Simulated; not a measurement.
# Cu2F6, r2SCAN +U: a self-consistent calculation at fixed positions

Program: an electronic-structure code (development build), plane waves with its own PAW datasets. The cell is a known structure type with other elements put in, at an estimated volume. It was generated, and needn't be a real material.

## Input

Lengths are in Å, energies in eV and positions fractional. Keys for the starting density, mixing and convergence are left out.

```yaml
crystal:
  lattice:
    - [3.69777242, 0.0, 0.0]
    - [0.0, 3.69777242, 0.0]
    - [0.0, 0.0, 7.39554485]
  atoms:
    - { symbol: Cu, position: [0.0, 0.0, 0.0], spin: 2.0 }
    - { symbol: Cu, position: [0.0, 0.0, 0.5], spin: -2.0 }
    - { symbol: F, position: [0.5, 0.0, 0.0] }
    - { symbol: F, position: [0.5, 0.0, 0.5] }
    - { symbol: F, position: [0.0, 0.5, 0.0] }
    - { symbol: F, position: [0.0, 0.5, 0.5] }
    - { symbol: F, position: [0.0, 0.0, 0.25] }
    - { symbol: F, position: [0.0, 0.0, 0.75] }
kpoints:
  mp_grid: { grid: [5, 5, 3], shift: [0.0, 0.0, 0.0] }
magnetization:
  spin_polarized: true
scf:
  occupations: { method: fermi_dirac }
  lower_state_search: "off"
hamiltonian:
  pseudopotentials: { kind: paw }
  xc: r2scan
  hubbard:
    projectors: all-electron-ortho-atomic
    sites: [{ species: Cu, l: d, u_eff: 6.05 }]
basis:
  ecutwfc: 500
```

## Result

- Free energy: -18112.3134 eV per cell, -2264.0392 eV per atom (its zero depends on the PAW datasets)
- Energy extrapolated to zero smearing: -18112.3062 eV per cell
- Valence electrons: 80
- k-points at the start of the run: 12
- Spin: collinear
- Total spin moment of the cell: about 0.0 μB

Electrons near each atom are the smooth valence density's integral over a sphere (radii in Å: Cu 1.40, F 0.96). The spheres may overlap, only waves up to 11 Å⁻¹ are summed, and the values aren't ionic charges. The spin moments are the program's own, from other spheres that don't overlap.

| Atom | Electrons | Spin moment, μB |
|---|---|---|
| Cu 1 | 19.83 | 1.33 |
| Cu 2 | 19.83 | -1.33 |
| F 3 | 6.78 | 0.16 |
| F 4 | 6.78 | -0.16 |
| F 5 | 6.78 | 0.16 |
| F 6 | 6.78 | -0.16 |
| F 7 | 6.77 | 0.00 |
| F 8 | 6.77 | 0.00 |

Long-wave Fourier components of the smooth valence density, as its integral over the cell times exp(-iG·r), in electrons:

| h k l | d, Å | Re | Im |
|---|---|---|---|
| 0 0 2 | 3.698 | 42.4 | 0.00 |
| 0 1 0 | 3.698 | 42.4 | 0.00 |
| 1 0 0 | 3.698 | 42.4 | 0.00 |
| 0 1 2 | 2.615 | 16.3 | 0.00 |
| 0 1 -2 | 2.615 | 16.3 | 0.00 |
| 1 0 2 | 2.615 | 16.3 | 0.00 |
| 1 0 -2 | 2.615 | 16.3 | 0.00 |
| 1 1 0 | 2.615 | 16.3 | 0.00 |
| 1 -1 0 | 2.615 | 16.3 | 0.00 |
| 1 1 2 | 2.135 | -2.11 | 0.00 |
| 1 1 -2 | 2.135 | -2.11 | 0.00 |
| 1 -1 2 | 2.135 | -2.11 | 0.00 |
| 1 -1 -2 | 2.135 | -2.11 | 0.00 |
| 0 0 4 | 1.849 | 42.9 | 0.00 |

This state isn't known to be the ground state.
